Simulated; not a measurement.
# Rb2Re2Ag2Cl2, a composed functional: a self-consistent calculation at fixed positions

Program: an electronic-structure code (development build), plane waves with its own PAW datasets. The cell is a known structure type with other elements put in, then strained and with its atoms displaced. It was generated, and needn't be a real material.

## Input

Lengths are in Å, energies in eV and positions fractional. Keys for the starting density, mixing and convergence are left out.

```yaml
crystal:
  lattice:
    - [4.546081, -0.026435, 0.066522]
    - [2.315888, -7.50216, 0.172643]
    - [-0.105176, 0.135959, -6.956505]
  atoms:
    - { symbol: Rb, position: [0.464363, 0.195809, 0.200215] }
    - { symbol: Rb, position: [0.587889, 0.783075, 0.777546] }
    - { symbol: Re, position: [0.32119, 0.425332, 0.754337] }
    - { symbol: Re, position: [0.707425, 0.582735, 0.291713] }
    - { symbol: Ag, position: [0.867166, 0.225332, 0.77226] }
    - { symbol: Ag, position: [0.130057, 0.719831, 0.27536] }
    - { symbol: Cl, position: [0.966034, 0.008779, 0.483126] }
    - { symbol: Cl, position: [0.924615, 0.025123, 0.00339] }
kpoints:
  mp_grid: { grid: [4, 3, 3], shift: [0.5, 0.5, 0.5] }
magnetization:
  spin_polarized: false
scf:
  occupations: { method: fermi_dirac }
  lower_state_search: "off"
hamiltonian:
  pseudopotentials: { kind: paw }
  xc: { exchange: { pbe: 0.38, rpbe: 0.62 }, correlation: pbe }
basis:
  ecutwfc: 420
```

## Result

- Free energy: -45638.8863 eV per cell, -5704.8608 eV per atom (its zero depends on the PAW datasets)
- Energy extrapolated to zero smearing: -45638.6235 eV per cell
- Valence electrons: 100
- k-points at the start of the run: 18
- Spin: not polarised

Electrons near each atom are the smooth valence density's integral over a sphere (radii in Å: Rb 1.40, Re 1.40, Ag 1.40, Cl 1.28). The spheres may overlap, only waves up to 11 Å⁻¹ are summed, and the values aren't ionic charges.

| Atom | Electrons |
|---|---|
| Rb 1 | 7.57 |
| Rb 2 | 7.48 |
| Re 3 | 13.14 |
| Re 4 | 13.26 |
| Ag 5 | 18.23 |
| Ag 6 | 18.17 |
| Cl 7 | 6.25 |
| Cl 8 | 6.41 |

Long-wave Fourier components of the smooth valence density, as its integral over the cell times exp(-iG·r), in electrons:

| h k l | d, Å | Re | Im |
|---|---|---|---|
| 0 1 0 | 7.484 | -7.67 | -0.58 |
| 0 0 1 | 6.950 | 0.21 | -0.08 |
| 0 1 -1 | 5.192 | -26.6 | -11.3 |
| 0 1 1 | 5.000 | 34.4 | -4.39 |
| 1 1 0 | 4.361 | 21.5 | 7.48 |
| 1 0 0 | 4.335 | 11.8 | 6.09 |
| 1 1 -1 | 3.761 | -8.85 | -3.10 |
| 0 2 0 | 3.742 | -16.3 | -13.4 |
| 1 0 -1 | 3.707 | 4.09 | 3.63 |
| 1 0 1 | 3.651 | -8.73 | -0.30 |
| 1 1 1 | 3.631 | 7.53 | 5.49 |
| 0 0 2 | 3.475 | -44.1 | 12.8 |
| 1 2 0 | 3.378 | 6.51 | -7.23 |
| 0 2 -1 | 3.348 | 17.9 | 1.79 |

This state isn't known to be the ground state.
